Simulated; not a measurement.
# O8Hg2S2, r2SCAN: a self-consistent calculation at fixed positions

Program: an electronic-structure code (development build), plane waves with its own PAW datasets. The cell is strained, with displaced atoms. It was generated, and needn't be a real material.

## Input

Lengths are in Å, energies in eV and positions fractional. Keys for the starting density, mixing and convergence are left out.

```yaml
crystal:
  lattice:
    - [4.789006, 0.015009, 0.003002]
    - [0.015122, 4.842852, 0.00372]
    - [0.004129, 0.005078, 6.59882]
  atoms:
    - { symbol: O, position: [0.708832, 0.078562, 0.999734] }
    - { symbol: O, position: [0.303625, 0.556942, 0.509916] }
    - { symbol: O, position: [0.348016, 0.683844, 0.999397] }
    - { symbol: O, position: [0.63736, 0.159932, 0.489645] }
    - { symbol: O, position: [0.804037, 0.677027, 0.185784] }
    - { symbol: O, position: [0.808179, 0.658687, 0.808186] }
    - { symbol: O, position: [0.183792, 0.156353, 0.705857] }
    - { symbol: O, position: [0.183574, 0.129399, 0.31992] }
    - { symbol: Hg, position: [0.179024, 0.256478, 0.992557] }
    - { symbol: Hg, position: [0.83526, 0.748847, 0.49497] }
    - { symbol: S, position: [0.688698, 0.75392, 0.00714] }
    - { symbol: S, position: [0.347535, 0.255861, 0.501332] }
kpoints:
  mp_grid: { grid: [4, 4, 3], shift: [0.5, 0.5, 0.5] }
magnetization:
  spin_polarized: false
scf:
  occupations: { method: fermi_dirac }
  lower_state_search: "off"
hamiltonian:
  pseudopotentials: { kind: paw }
  xc: r2scan
basis:
  ecutwfc: 500
```

## Result

- Free energy: -34005.7514 eV per cell, -2833.8126 eV per atom (its zero depends on the PAW datasets)
- Energy extrapolated to zero smearing: -34005.7514 eV per cell
- Valence electrons: 100
- k-points at the start of the run: 24
- Spin: not polarised

Electrons near each atom are the smooth valence density's integral over a sphere (radii in Å: O 0.95, Hg 1.40, S 1.32). The spheres may overlap, only waves up to 11 Å⁻¹ are summed, and the values aren't ionic charges.

| Atom | Electrons |
|---|---|
| O 1 | 5.82 |
| O 2 | 5.93 |
| O 3 | 5.72 |
| O 4 | 5.96 |
| O 5 | 6.17 |
| O 6 | 5.93 |
| O 7 | 5.85 |
| O 8 | 5.84 |
| Hg 9 | 18.60 |
| Hg 10 | 18.47 |
| S 11 | 9.51 |
| S 12 | 9.21 |

Long-wave Fourier components of the smooth valence density, as the integral over the cell of the density times exp(-iG·r), in electrons:

| h k l | d, Å | Re | Im |
|---|---|---|---|
| 0 0 1 | 6.599 | 0.43 | 0.58 |
| 0 1 0 | 4.843 | 1.06 | 0.60 |
| 1 0 0 | 4.789 | 9.79 | -0.33 |
| 0 1 1 | 3.907 | 1.92 | -13.8 |
| 0 1 -1 | 3.901 | -1.74 | -10.9 |
| 1 0 1 | 3.878 | 1.97 | -11.4 |
| 1 0 -1 | 3.873 | -1.92 | -12.4 |
| 1 1 0 | 3.416 | -32.5 | 4.12 |
| 1 -1 0 | 3.395 | 33.0 | 1.09 |
| 0 0 2 | 3.299 | 36.7 | 2.81 |
| 1 1 1 | 3.036 | -0.98 | -16.1 |
| 1 1 -1 | 3.031 | -2.41 | -14.6 |
| 1 -1 -1 | 3.019 | -0.24 | 15.6 |
| 1 -1 1 | 3.018 | -2.14 | 16.4 |

This state isn't known to be the ground state.
